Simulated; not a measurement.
# Pb2FPCl2, r2SCAN: a self-consistent calculation at fixed positions

Program: an electronic-structure code (development build), plane waves with its own PAW datasets. The cell is a crystal's, with a point defect. It was generated, and needn't be a real material.

## Input

Lengths are in Å, energies in eV and positions fractional. Keys for the starting density, mixing and convergence are left out.

```yaml
crystal:
  lattice:
    - [4.240345, -0.000538, 0.007875]
    - [-0.000538, 4.23742, 0.002419]
    - [0.013882, 0.004264, 7.478134]
  atoms:
    - { symbol: Pb, position: [0.039274, 0.42824, 0.191015] }
    - { symbol: Pb, position: [0.501758, 0.987678, 0.766442] }
    - { symbol: F, position: [0.009004, 0.546921, 0.634987] }
    - { symbol: P, position: [0.502672, 0.022318, 0.355043] }
    - { symbol: Cl, position: [0.011266, 0.017674, 0.021184] }
    - { symbol: Cl, position: [0.482075, 0.500574, 0.975862] }
kpoints:
  mp_grid: { grid: [4, 4, 3], shift: [0.5, 0.0, 0.0] }
magnetization:
  spin_polarized: false
scf:
  occupations: { method: fermi_dirac }
  lower_state_search: "off"
hamiltonian:
  pseudopotentials: { kind: paw }
  xc: r2scan
total_charge: 1
basis:
  ecutwfc: 500
```

## Result

- Free energy: -27582.1360 eV per cell, -4597.0227 eV per atom (its zero depends on the PAW datasets)
- Energy extrapolated to zero smearing: -27582.0456 eV per cell
- Valence electrons: 53
- k-points at the start of the run: 24
- Spin: not polarised

Electrons near each atom are the smooth valence density's integral over a sphere (radii in Å: Pb 1.40, F 0.96, P 1.39, Cl 1.28). The spheres may overlap, only waves up to 11 Å⁻¹ are summed, and the values aren't ionic charges.

| Atom | Electrons |
|---|---|
| Pb 1 | 12.12 |
| Pb 2 | 11.72 |
| F 3 | 6.58 |
| P 4 | 3.77 |
| Cl 5 | 6.50 |
| Cl 6 | 6.36 |

Long-wave Fourier components of the smooth valence density, as its integral over the cell times exp(-iG·r), in electrons:

| h k l | d, Å | Re | Im |
|---|---|---|---|
| 0 0 1 | 7.478 | 10.9 | 2.72 |
| 1 0 0 | 4.240 | 3.33 | -3.49 |
| 0 1 0 | 4.237 | -2.48 | -2.59 |
| 0 0 2 | 3.739 | -8.18 | -7.80 |
| 1 0 1 | 3.695 | -2.23 | -13.1 |
| 0 1 1 | 3.688 | -5.50 | 5.93 |
| 0 1 -1 | 3.685 | 6.42 | -11.5 |
| 1 0 -1 | 3.683 | 1.36 | 10.3 |
| 1 -1 0 | 2.998 | -13.1 | 4.45 |
| 1 1 0 | 2.997 | -14.6 | -0.06 |
| 1 0 2 | 2.810 | 0.11 | -13.7 |
| 0 1 2 | 2.805 | -2.30 | 11.5 |
| 0 1 -2 | 2.802 | -1.27 | -8.88 |
| 1 0 -2 | 2.799 | 2.94 | 15.0 |

This state isn't known to be the ground state.
